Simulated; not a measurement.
# Ca7S8, r2SCAN: a self-consistent calculation at fixed positions

Program: an electronic-structure code (development build), plane waves with its own PAW datasets. The cell is a crystal's, with a point defect. It was generated, and needn't be a real material.

## Input

Lengths are in Å, energies in eV and positions fractional. Keys for the starting density, mixing and convergence are left out.

```yaml
crystal:
  lattice:
    - [0.0, 5.76894299, 5.76894299]
    - [5.76894299, 0.0, 5.76894299]
    - [5.76894299, 5.76894299, 0.0]
  atoms:
    - { symbol: Ca, position: [0.0, 0.0, 0.5] }
    - { symbol: Ca, position: [0.0, 0.5, 0.0] }
    - { symbol: Ca, position: [0.0, 0.5, 0.5] }
    - { symbol: Ca, position: [0.5, 0.0, 0.0] }
    - { symbol: Ca, position: [0.5, 0.0, 0.5] }
    - { symbol: Ca, position: [0.5, 0.5, 0.0] }
    - { symbol: Ca, position: [0.5, 0.5, 0.5] }
    - { symbol: S, position: [0.25, 0.25, 0.25] }
    - { symbol: S, position: [0.260284544, 0.260284544, 0.739715456], spin: 0.1667 }
    - { symbol: S, position: [0.260284544, 0.739715456, 0.260284544], spin: 0.1667 }
    - { symbol: S, position: [0.260284544, 0.739715456, 0.739715456], spin: 0.1667 }
    - { symbol: S, position: [0.739715456, 0.260284544, 0.260284544], spin: 0.1667 }
    - { symbol: S, position: [0.739715456, 0.260284544, 0.739715456], spin: 0.1667 }
    - { symbol: S, position: [0.739715456, 0.739715456, 0.260284544], spin: 0.1667 }
    - { symbol: S, position: [0.75, 0.75, 0.75] }
kpoints:
  mp_grid: { grid: [3, 3, 3], shift: [0.0, 0.0, 0.0] }
magnetization:
  spin_polarized: true
scf:
  occupations: { method: fermi_dirac, width: 0.0205 }
hamiltonian:
  pseudopotentials: { kind: paw }
  xc: r2scan
basis:
  ecutwfc: 500
total_charge: -1
```

## Result

- Free energy: -20025.0183 eV per cell, -1335.0012 eV per atom (its zero depends on the PAW datasets)
- Energy extrapolated to zero smearing: -20025.0126 eV per cell
- Valence electrons: 119
- k-points at the start of the run: 4
- Spin: collinear
- Total spin moment of the cell: about 0.8 μB

Electrons near each atom are the smooth valence density's integral over a sphere (radii in Å: Ca 1.40, S 1.32). The spheres may overlap, only waves up to 11 Å⁻¹ are summed, and the values aren't ionic charges. The spin moments are the program's own, from other spheres that don't overlap.

| Atom | Electrons | Spin moment, μB |
|---|---|---|
| Ca 1 | 8.40 | 0.00 |
| Ca 2 | 8.40 | 0.00 |
| Ca 3 | 8.40 | 0.00 |
| Ca 4 | 8.40 | 0.00 |
| Ca 5 | 8.40 | 0.00 |
| Ca 6 | 8.40 | 0.00 |
| Ca 7 | 8.56 | 0.00 |
| S 8 | 5.42 | 0.01 |
| S 9 | 5.36 | 0.10 |
| S 10 | 5.36 | 0.10 |
| S 11 | 5.36 | 0.10 |
| S 12 | 5.36 | 0.10 |
| S 13 | 5.36 | 0.10 |
| S 14 | 5.36 | 0.10 |
| S 15 | 5.42 | 0.01 |

Long-wave Fourier components of the smooth valence density, as its integral over the cell times exp(-iG·r), in electrons:

| h k l | d, Å | Re | Im |
|---|---|---|---|
| 0 0 1 | 6.661 | -10.5 | 0.00 |
| 0 1 0 | 6.661 | -10.5 | 0.00 |
| 1 0 0 | 6.661 | -10.5 | 0.00 |
| 1 1 1 | 6.661 | -10.5 | 0.00 |
| 0 1 1 | 5.769 | -7.78 | 0.00 |
| 1 0 1 | 5.769 | -7.78 | 0.00 |
| 1 1 0 | 5.769 | -7.78 | 0.00 |
| 0 1 -1 | 4.079 | -6.62 | 0.00 |
| 1 0 -1 | 4.079 | -6.62 | 0.00 |
| 1 1 2 | 4.079 | -6.62 | 0.00 |
| 1 2 1 | 4.079 | -6.62 | 0.00 |
| 1 -1 0 | 4.079 | -6.62 | 0.00 |
| 2 1 1 | 4.079 | -6.62 | 0.00 |
| 0 1 2 | 3.479 | -5.77 | 0.00 |

This state isn't known to be the ground state.
